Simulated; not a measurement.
# Fe2Sn2P2, BLYP with spin-orbit coupling: a self-consistent calculation at fixed positions

Program: an electronic-structure code (development build), plane waves with its own PAW datasets. The cell is a known structure type with other elements put in, at an estimated volume. It was generated, and needn't be a real material.

## Input

Lengths are in Å, energies in eV and positions fractional. Keys for the starting density, mixing and convergence are left out.

```yaml
crystal:
  lattice:
    - [4.064009, 0.0, 0.0]
    - [0.0, 4.064009, 0.0]
    - [0.0, 0.0, 6.63168]
  atoms:
    - { symbol: Fe, position: [0.0, 0.0, 0.0] }
    - { symbol: Fe, position: [0.5, 0.5, 0.0] }
    - { symbol: Sn, position: [0.5, 0.0, 0.76] }
    - { symbol: Sn, position: [0.0, 0.5, 0.24] }
    - { symbol: P, position: [0.5, 0.0, 0.24] }
    - { symbol: P, position: [0.0, 0.5, 0.76] }
kpoints:
  mp_grid: { grid: [5, 5, 3], shift: [0.0, 0.0, 0.0] }
magnetization:
  noncollinear: true
  spin_orbit: true
scf:
  occupations: { method: fermi_dirac, width: 0.0206 }
hamiltonian:
  pseudopotentials: { kind: paw_fr }
  xc: blyp
total_charge: -1
basis:
  ecutwfc: 420
```

## Result

- Free energy: -22566.5713 eV per cell, -3761.0952 eV per atom (its zero depends on the PAW datasets)
- Energy extrapolated to zero smearing: -22566.5685 eV per cell
- Valence electrons: 71
- k-points at the start of the run: 12
- Spin: spinor wavefunctions, with every site's spin moment under 0.01 μB

Electrons near each atom are the smooth valence density's integral over a sphere (radii in Å: Fe 1.40, Sn 1.40, P 1.39). The spheres may overlap, only waves up to 11 Å⁻¹ are summed, and the values aren't ionic charges.

| Atom | Electrons |
|---|---|
| Fe 1 | 16.11 |
| Fe 2 | 16.11 |
| Sn 3 | 12.57 |
| Sn 4 | 12.57 |
| P 5 | 4.54 |
| P 6 | 4.54 |

Long-wave Fourier components of the smooth valence density, as its integral over the cell times exp(-iG·r), in electrons:

| h k l | d, Å | Re | Im |
|---|---|---|---|
| 0 0 1 | 6.632 | 31.7 | 0.00 |
| 0 1 1 | 3.465 | 0.00 | 13.6 |
| 0 1 -1 | 3.465 | 0.00 | -13.6 |
| 1 0 1 | 3.465 | 0.00 | -13.6 |
| 1 0 -1 | 3.465 | 0.00 | 13.6 |
| 0 0 2 | 3.316 | 2.55 | 0.00 |
| 1 1 0 | 2.874 | 3.44 | 0.00 |
| 1 -1 0 | 2.874 | 3.44 | 0.00 |
| 1 1 1 | 2.637 | 20.3 | 0.00 |
| 1 1 -1 | 2.637 | 20.3 | 0.00 |
| 1 -1 1 | 2.637 | 20.3 | 0.00 |
| 1 -1 -1 | 2.637 | 20.3 | 0.00 |
| 0 1 2 | 2.569 | 0.00 | 1.47 |
| 0 1 -2 | 2.569 | 0.00 | -1.47 |

A later search on this cell and these settings reached a state 7.6 meV per atom lower, so the state above isn't the ground state.
